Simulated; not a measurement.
# As2Ag2O9Rb2, a composed functional: a self-consistent calculation at fixed positions

Program: an electronic-structure code (development build), plane waves with its own PAW datasets. The cell is a known structure type with other elements put in, at an estimated volume. It was generated, and needn't be a real material.

## Input

Lengths are in Å, energies in eV and positions fractional. Keys for the starting density, mixing and convergence are left out.

```yaml
crystal:
  lattice:
    - [7.190734, 0.0, 0.0]
    - [-0.738489, 8.122519, 0.0]
    - [-1.566278, -1.629922, 4.456162]
  atoms:
    - { symbol: As, position: [0.8555, 0.2769, 0.1248] }
    - { symbol: As, position: [0.1445, 0.7231, 0.8752] }
    - { symbol: Ag, position: [0.7241, 0.4694, 0.6738] }
    - { symbol: Ag, position: [0.2759, 0.5306, 0.3262] }
    - { symbol: O, position: [0.79, 0.2812, 0.436] }
    - { symbol: O, position: [0.21, 0.7188, 0.564] }
    - { symbol: O, position: [0.772, 0.1098, 0.878] }
    - { symbol: O, position: [0.228, 0.8902, 0.122] }
    - { symbol: O, position: [0.762, 0.432, 0.041] }
    - { symbol: O, position: [0.238, 0.568, 0.959] }
    - { symbol: O, position: [0.913, 0.6721, 0.792] }
    - { symbol: O, position: [0.087, 0.3279, 0.208] }
    - { symbol: O, position: [0.5, 0.5, 0.5] }
    - { symbol: Rb, position: [0.7033, 0.8477, 0.2835] }
    - { symbol: Rb, position: [0.2967, 0.1523, 0.7165] }
kpoints:
  mp_grid: { grid: [3, 3, 4], shift: [0.5, 0.5, 0.0] }
magnetization:
  spin_polarized: false
scf:
  occupations: { method: gaussian, width: 0.0232 }
  lower_state_search: "off"
hamiltonian:
  pseudopotentials: { kind: paw }
  xc: { exchange: r2scan, correlation: pbesol }
basis:
  ecutwfc: 500
```

## Result

- Free energy: -36644.6063 eV per cell, -2442.9738 eV per atom (its zero depends on the PAW datasets)
- Energy extrapolated to zero smearing: -36644.6021 eV per cell
- Valence electrons: 140
- k-points at the start of the run: 19
- Spin: not polarised

Electrons near each atom are the smooth valence density's integral over a sphere (radii in Å: As 1.40, Ag 1.40, O 0.95, Rb 1.40). The spheres may overlap, only waves up to 11 Å⁻¹ are summed, and the values aren't ionic charges.

| Atom | Electrons |
|---|---|
| As 1 | 18.74 |
| As 2 | 18.74 |
| Ag 3 | 19.79 |
| Ag 4 | 19.79 |
| O 5 | 5.85 |
| O 6 | 5.85 |
| O 7 | 6.15 |
| O 8 | 6.15 |
| O 9 | 6.04 |
| O 10 | 6.04 |
| O 11 | 6.09 |
| O 12 | 6.09 |
| O 13 | 6.12 |
| Rb 14 | 7.44 |
| Rb 15 | 7.44 |

Long-wave Fourier components of the smooth valence density, as its integral over the cell times exp(-iG·r), in electrons:

| h k l | d, Å | Re | Im |
|---|---|---|---|
| 0 1 0 | 7.628 | -45.2 | 0.00 |
| 1 0 0 | 6.687 | 16.1 | 0.00 |
| 1 -1 0 | 5.624 | -31.6 | 0.00 |
| 0 1 -1 | 4.596 | 23.5 | 0.00 |
| 1 1 0 | 4.589 | 32.9 | 0.00 |
| 1 0 -1 | 4.531 | 29.0 | 0.00 |
| 0 0 1 | 4.456 | 6.11 | 0.00 |
| 1 1 -1 | 4.319 | -0.22 | 0.00 |
| 0 2 0 | 3.814 | 0.58 | 0.00 |
| 1 -2 0 | 3.646 | -5.00 | 0.00 |
| 1 -1 -1 | 3.577 | -59.4 | 0.00 |
| 0 2 -1 | 3.565 | -39.0 | 0.00 |
| 1 -1 1 | 3.414 | 22.1 | 0.00 |
| 0 1 1 | 3.376 | -0.23 | 0.00 |

This state isn't known to be the ground state.
